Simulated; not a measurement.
# Hg8I4O4, a composed functional: a self-consistent calculation at fixed positions

Program: an electronic-structure code (development build), plane waves with its own PAW datasets. The cell is a slab in vacuum. It was generated, and needn't be a real material.

## Input

Lengths are in Å, energies in eV and positions fractional. Keys for the starting density, mixing and convergence are left out.

```yaml
crystal:
  lattice:
    - [6.691443, 0.0, 0.0]
    - [-1.703223, 13.603898, 0.0]
    - [0.0, 0.0, 11.64487]
  atoms:
    - { symbol: Hg, position: [0.833615, 0.465207, 0.319897] }
    - { symbol: Hg, position: [0.755607, 0.951317, 0.085427] }
    - { symbol: Hg, position: [0.261517, 0.065074, 0.223992] }
    - { symbol: Hg, position: [0.280057, 0.209677, 0.058502] }
    - { symbol: Hg, position: [0.803905, 0.530006, 0.020767] }
    - { symbol: Hg, position: [0.768436, 0.712235, 0.207935] }
    - { symbol: Hg, position: [0.247053, 0.627323, 0.148438] }
    - { symbol: Hg, position: [0.368505, 0.834698, 0.301154] }
    - { symbol: I, position: [0.73637, 0.111196, 0.327716] }
    - { symbol: I, position: [0.844294, 0.307305, 0.087069] }
    - { symbol: I, position: [0.369063, 0.43233, 0.20084] }
    - { symbol: I, position: [0.177193, 0.853743, 0.091931] }
    - { symbol: O, position: [0.89357, 0.593033, 0.17349] }
    - { symbol: O, position: [0.720678, 0.86748, 0.259105] }
    - { symbol: O, position: [0.244789, 0.976041, 0.358629] }
    - { symbol: O, position: [0.444826, 0.704711, 0.284913] }
kpoints:
  mp_grid: { grid: [3, 2, 1], shift: [0.0, 0.0, 0.0] }
magnetization:
  spin_polarized: false
scf:
  occupations: { method: fermi_dirac }
  lower_state_search: "off"
hamiltonian:
  pseudopotentials: { kind: paw }
  xc: { exchange: rpw86, correlation: pbe }
basis:
  ecutwfc: 420
```

## Result

- Free energy: -143699.4360 eV per cell, -8981.2148 eV per atom (its zero depends on the PAW datasets)
- Energy extrapolated to zero smearing: -143699.2238 eV per cell
- Valence electrons: 252
- k-points at the start of the run: 4
- Spin: not polarised

Electrons near each atom are the smooth valence density's integral over a sphere (radii in Å: Hg 1.40, I 1.40, O 0.95). The spheres may overlap, only waves up to 11 Å⁻¹ are summed, and the values aren't ionic charges.

| Atom | Electrons |
|---|---|
| Hg 1 | 18.41 |
| Hg 2 | 18.37 |
| Hg 3 | 18.59 |
| Hg 4 | 18.42 |
| Hg 5 | 18.53 |
| Hg 6 | 18.63 |
| Hg 7 | 18.43 |
| Hg 8 | 18.71 |
| I 9 | 14.92 |
| I 10 | 14.96 |
| I 11 | 14.99 |
| I 12 | 15.05 |
| O 13 | 5.63 |
| O 14 | 5.40 |
| O 15 | 5.46 |
| O 16 | 5.59 |

Long-wave Fourier components of the smooth valence density, as its integral over the cell times exp(-iG·r), in electrons:

| h k l | d, Å | Re | Im |
|---|---|---|---|
| 0 1 0 | 13.604 | 0.10 | 22.8 |
| 0 0 1 | 11.645 | 81.0 | -177 |
| 0 1 1 | 8.847 | 14.2 | -5.26 |
| 0 1 -1 | 8.847 | -39.2 | 4.60 |
| 0 2 0 | 6.802 | 18.8 | -0.74 |
| 1 0 0 | 6.640 | 3.01 | 6.12 |
| 1 -1 0 | 6.282 | -17.7 | -22.8 |
| 0 2 1 | 5.873 | -6.63 | -12.2 |
| 0 2 -1 | 5.873 | -2.66 | 10.2 |
| 0 0 2 | 5.822 | -45.8 | -57.0 |
| 1 0 1 | 5.768 | 12.9 | 6.16 |
| 1 0 -1 | 5.768 | 20.4 | -8.46 |
| 1 1 0 | 5.694 | -14.0 | -34.0 |
| 1 -1 1 | 5.529 | 8.66 | -0.96 |

This state isn't known to be the ground state.
